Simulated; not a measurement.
# Ge8Zr4, r2SCAN: a self-consistent calculation at fixed positions

Program: an electronic-structure code (development build), plane waves with its own PAW datasets. The cell is a slab in vacuum. It was generated, and needn't be a real material.

## Input

Lengths are in Å, energies in eV and positions fractional. Keys for the starting density, mixing and convergence are left out.

```yaml
crystal:
  lattice:
    - [5.424091, 0.0, 0.0]
    - [1.630508, 7.500206, 0.0]
    - [0.0, 0.0, 18.164524]
  atoms:
    - { symbol: Ge, position: [0.355795, 0.432902, 0.128636] }
    - { symbol: Ge, position: [0.841865, 0.395249, 0.2634] }
    - { symbol: Ge, position: [0.817731, 0.443364, 0.122661] }
    - { symbol: Ge, position: [0.346499, 0.404891, 0.257523] }
    - { symbol: Zr, position: [0.524311, 0.763786, 0.068567] }
    - { symbol: Zr, position: [0.023102, 0.69378, 0.212312] }
    - { symbol: Zr, position: [0.140453, 0.200533, 0.030033] }
    - { symbol: Zr, position: [0.666623, 0.137014, 0.170792] }
    - { symbol: Ge, position: [0.677614, 0.096071, 0.023094] }
    - { symbol: Ge, position: [0.203699, 0.058417, 0.167317] }
    - { symbol: Ge, position: [0.998287, 0.843741, 0.07884] }
    - { symbol: Ge, position: [0.505756, 0.797062, 0.218775] }
kpoints:
  mp_grid: { grid: [4, 3, 1], shift: [0.0, 0.0, 0.0] }
magnetization:
  spin_polarized: false
scf:
  occupations: { method: fermi_dirac, width: 0.0698 }
  lower_state_search: "off"
hamiltonian:
  pseudopotentials: { kind: paw }
  xc: r2scan
basis:
  ecutwfc: 500
```

## Result

- Free energy: -51202.1740 eV per cell, -4266.8478 eV per atom (its zero depends on the PAW datasets)
- Energy extrapolated to zero smearing: -51202.1110 eV per cell
- Valence electrons: 160
- k-points at the start of the run: 7
- Spin: not polarised

Electrons near each atom are the smooth valence density's integral over a sphere (radii in Å: Ge 1.40, Zr 1.40). The spheres may overlap, only waves up to 11 Å⁻¹ are summed, and the values aren't ionic charges.

| Atom | Electrons |
|---|---|
| Ge 1 | 13.22 |
| Ge 2 | 12.87 |
| Ge 3 | 13.15 |
| Ge 4 | 13.05 |
| Zr 5 | 9.92 |
| Zr 6 | 10.02 |
| Zr 7 | 9.90 |
| Zr 8 | 10.11 |
| Ge 9 | 13.05 |
| Ge 10 | 13.09 |
| Ge 11 | 13.14 |
| Ge 12 | 13.02 |

Long-wave Fourier components of the smooth valence density, as its integral over the cell times exp(-iG·r), in electrons:

| h k l | d, Å | Re | Im |
|---|---|---|---|
| 0 0 1 | 18.165 | 83.5 | -110 |
| 0 0 2 | 9.082 | -24.1 | -81.3 |
| 0 1 0 | 7.500 | -3.81 | -11.6 |
| 0 1 1 | 6.933 | 9.39 | 9.99 |
| 0 1 -1 | 6.933 | 19.5 | -20.6 |
| 0 0 3 | 6.055 | -25.6 | -6.92 |
| 0 1 2 | 5.783 | 29.1 | -6.66 |
| 0 1 -2 | 5.783 | 25.7 | 3.52 |
| 1 0 0 | 5.300 | -3.58 | 2.69 |
| 1 0 1 | 5.088 | -1.81 | 8.30 |
| 1 0 -1 | 5.088 | 2.67 | 0.06 |
| 1 1 0 | 4.840 | 0.92 | -0.50 |
| 0 1 3 | 4.711 | 10.3 | -22.1 |
| 0 1 -3 | 4.711 | 4.18 | 7.97 |

This state isn't known to be the ground state.
